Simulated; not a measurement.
# Na2Fe2F6, LDA: a self-consistent calculation at fixed positions

Program: an electronic-structure code (development build), plane waves with its own PAW datasets. The cell matches entry 4341415 of the Crystallography Open Database, at 1.003 times its volume per atom.

## Input

Lengths are in Å, energies in eV and positions fractional. Keys for the starting density, mixing and convergence are left out.

```yaml
crystal:
  lattice:
    - [3.141286, 0.0, 0.0]
    - [1.570643, -5.110118, 0.0]
    - [0.0, 0.0, -7.467179]
  atoms:
    - { symbol: Na, position: [0.7457, 0.5086, 0.75] }
    - { symbol: Na, position: [0.2543, 0.4914, 0.25] }
    - { symbol: Fe, position: [0.0, 0.0, 0.0] }
    - { symbol: Fe, position: [0.0, 0.0, 0.5] }
    - { symbol: F, position: [0.0842, 0.8316, 0.75] }
    - { symbol: F, position: [0.9158, 0.1684, 0.25] }
    - { symbol: F, position: [0.6278, 0.7444, 0.0563] }
    - { symbol: F, position: [0.3722, 0.2556, 0.5563] }
    - { symbol: F, position: [0.3722, 0.2556, 0.9437] }
    - { symbol: F, position: [0.6278, 0.7444, 0.4437] }
kpoints:
  mp_grid: { grid: [6, 4, 3], shift: [0.0, 0.0, 0.0] }
magnetization:
  spin_polarized: true
  magnetic_field: 119.89
scf:
  occupations: { method: fermi_dirac }
hamiltonian:
  pseudopotentials: { kind: paw }
  xc: lda
basis:
  ecutwfc: 420
```

## Result

- Free energy: -16540.5679 eV per cell, -1654.0568 eV per atom (its zero depends on the PAW datasets)
- Energy extrapolated to zero smearing: -16540.4326 eV per cell
- Valence electrons: 92
- k-points at the start of the run: 28
- Spin: collinear
- Total spin moment of the cell: about 8.0 μB

Electrons near each atom are the smooth valence density's integral over a sphere (radii in Å: Na 1.40, Fe 1.40, F 0.96). The spheres may overlap, only waves up to 11 Å⁻¹ are summed, and the values aren't ionic charges. The spin moments are the program's own, from other spheres that don't overlap.

| Atom | Electrons | Spin moment, μB |
|---|---|---|
| Na 1 | 8.34 | 0.00 |
| Na 2 | 8.34 | 0.00 |
| Fe 3 | 15.46 | 3.38 |
| Fe 4 | 15.46 | 3.38 |
| F 5 | 6.71 | 0.09 |
| F 6 | 6.71 | 0.09 |
| F 7 | 6.68 | 0.09 |
| F 8 | 6.68 | 0.09 |
| F 9 | 6.68 | 0.09 |
| F 10 | 6.68 | 0.09 |

Long-wave Fourier components of the smooth valence density, as its integral over the cell times exp(-iG·r), in electrons:

| h k l | d, Å | Re | Im |
|---|---|---|---|
| 0 1 0 | 5.110 | 17.4 | 0.00 |
| 0 1 1 | 4.217 | -3.05 | 0.00 |
| 0 1 -1 | 4.217 | 3.05 | 0.00 |
| 0 0 2 | 3.734 | 16.8 | 0.00 |
| 0 1 2 | 3.015 | 30.0 | 0.00 |
| 0 1 -2 | 3.015 | 30.0 | 0.00 |
| 1 0 0 | 3.003 | 16.4 | 0.00 |
| 1 1 0 | 3.003 | 16.4 | 0.00 |
| 1 0 1 | 2.786 | -2.36 | 0.00 |
| 1 0 -1 | 2.786 | 2.36 | 0.00 |
| 1 1 1 | 2.786 | 2.36 | 0.00 |
| 1 1 -1 | 2.786 | -2.36 | 0.00 |
| 0 2 0 | 2.555 | 7.92 | 0.00 |
| 0 2 1 | 2.417 | -7.22 | 0.00 |

This state isn't known to be the ground state.
